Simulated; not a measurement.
# KI, PBE: a self-consistent calculation at fixed positions

Program: an electronic-structure code (development build), plane waves with its own PAW datasets. The cell is a known structure type with other elements put in, then strained and with its atoms displaced. It was generated, and needn't be a real material.

## Input

Lengths are in Å, energies in eV and positions fractional. Keys for the starting density, mixing and convergence are left out.

```yaml
crystal:
  lattice:
    - [-0.006599, 3.52932, 3.527332]
    - [3.535229, -0.004033, 3.524765]
    - [3.533293, 3.524817, -0.002096]
  atoms:
    - { symbol: K, position: [0.99075, 0.986217, 0.019048] }
    - { symbol: I, position: [0.510614, 0.506522, 0.490581] }
kpoints:
  mp_grid: { grid: [5, 5, 5], shift: [0.5, 0.5, 0.5] }
magnetization:
  spin_polarized: false
scf:
  occupations: { method: fermi_dirac }
  lower_state_search: "off"
hamiltonian:
  pseudopotentials: { kind: paw }
  xc: pbe
basis:
  ecutwfc: 420
```

## Result

- Free energy: -9053.6771 eV per cell, -4526.8386 eV per atom (its zero depends on the PAW datasets)
- Energy extrapolated to zero smearing: -9053.6771 eV per cell
- Valence electrons: 26
- k-points at the start of the run: 63
- Spin: not polarised

Electrons near each atom are the smooth valence density's integral over a sphere (radii in Å: K 1.40, I 1.40). The spheres may overlap, only waves up to 11 Å⁻¹ are summed, and the values aren't ionic charges.

| Atom | Electrons |
|---|---|
| K 1 | 7.81 |
| I 2 | 15.14 |

Long-wave Fourier components of the smooth valence density, as its integral over the cell times exp(-iG·r), in electrons:

| h k l | d, Å | Re | Im |
|---|---|---|---|
| 1 0 0 | 4.083 | -6.36 | 1.21 |
| 0 1 0 | 4.079 | -6.39 | 1.07 |
| 0 0 1 | 4.076 | -6.40 | -1.50 |
| 1 1 1 | 4.073 | -6.36 | 0.77 |
| 0 1 1 | 3.538 | 17.3 | 0.02 |
| 1 0 1 | 3.529 | 17.3 | -0.44 |
| 1 1 0 | 3.527 | 17.1 | -0.42 |
| 1 -1 0 | 2.501 | 12.6 | -0.34 |
| 1 0 -1 | 2.499 | 12.5 | -0.32 |
| 1 2 1 | 2.496 | 12.5 | -0.29 |
| 1 1 2 | 2.495 | 12.6 | -0.30 |
| 2 1 1 | 2.495 | 12.5 | -0.62 |
| 0 1 -1 | 2.495 | 12.4 | 0.01 |
| 1 -1 -1 | 2.134 | -3.66 | 0.90 |

This state isn't known to be the ground state.
